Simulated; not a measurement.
# MnIn, r2SCAN: a self-consistent calculation at fixed positions

Program: an electronic-structure code (development build), plane waves with its own PAW datasets. The cell is a known structure type with other elements put in, then strained and with its atoms displaced. It was generated, and needn't be a real material.

## Input

Lengths are in Å, energies in eV and positions fractional. Keys for the starting density, mixing and convergence are left out.

```yaml
crystal:
  lattice:
    - [0.070225, 2.956449, 2.888718]
    - [2.99976, 0.050958, 2.907986]
    - [2.981379, 2.957335, 0.069339]
  atoms:
    - { symbol: Mn, position: [0.935788, 0.029421, 0.055705] }
    - { symbol: In, position: [0.313581, 0.173697, 0.17163] }
kpoints:
  mp_grid: { grid: [5, 5, 5], shift: [0.5, 0.0, 0.5] }
magnetization:
  spin_polarized: false
scf:
  occupations: { method: gaussian, width: 0.0736 }
  lower_state_search: "off"
hamiltonian:
  pseudopotentials: { kind: paw }
  xc: r2scan
basis:
  ecutwfc: 500
```

## Result

- Free energy: -9509.8308 eV per cell, -4754.9154 eV per atom (its zero depends on the PAW datasets)
- Energy extrapolated to zero smearing: -9509.8274 eV per cell
- Valence electrons: 28
- k-points at the start of the run: 63
- Spin: not polarised

Electrons near each atom are the smooth valence density's integral over a sphere (radii in Å: Mn 1.40, In 1.40). The spheres may overlap, only waves up to 11 Å⁻¹ are summed, and the values aren't ionic charges.

| Atom | Electrons |
|---|---|
| Mn 1 | 14.61 |
| In 2 | 11.90 |

Long-wave Fourier components of the smooth valence density, as its integral over the cell times exp(-iG·r), in electrons:

| h k l | d, Å | Re | Im |
|---|---|---|---|
| 1 1 1 | 3.441 | 6.49 | 5.55 |
| 0 1 0 | 3.362 | 14.7 | -9.44 |
| 1 0 0 | 3.333 | 6.85 | -3.19 |
| 0 0 1 | 3.332 | 14.3 | -11.1 |
| 0 1 1 | 2.954 | 4.66 | -11.5 |
| 1 0 1 | 2.931 | 2.89 | -0.12 |
| 1 1 0 | 2.862 | 2.65 | 1.61 |
| 1 1 2 | 2.099 | 9.56 | 0.71 |
| 1 2 1 | 2.087 | 9.99 | 1.91 |
| 2 1 1 | 2.065 | 12.1 | 2.87 |
| 1 -1 0 | 2.063 | 9.63 | 0.52 |
| 0 1 -1 | 2.031 | 12.7 | 1.23 |
| 1 0 -1 | 2.025 | 8.67 | 1.54 |
| 1 2 2 | 1.802 | 9.40 | -4.34 |

This state isn't known to be the ground state.
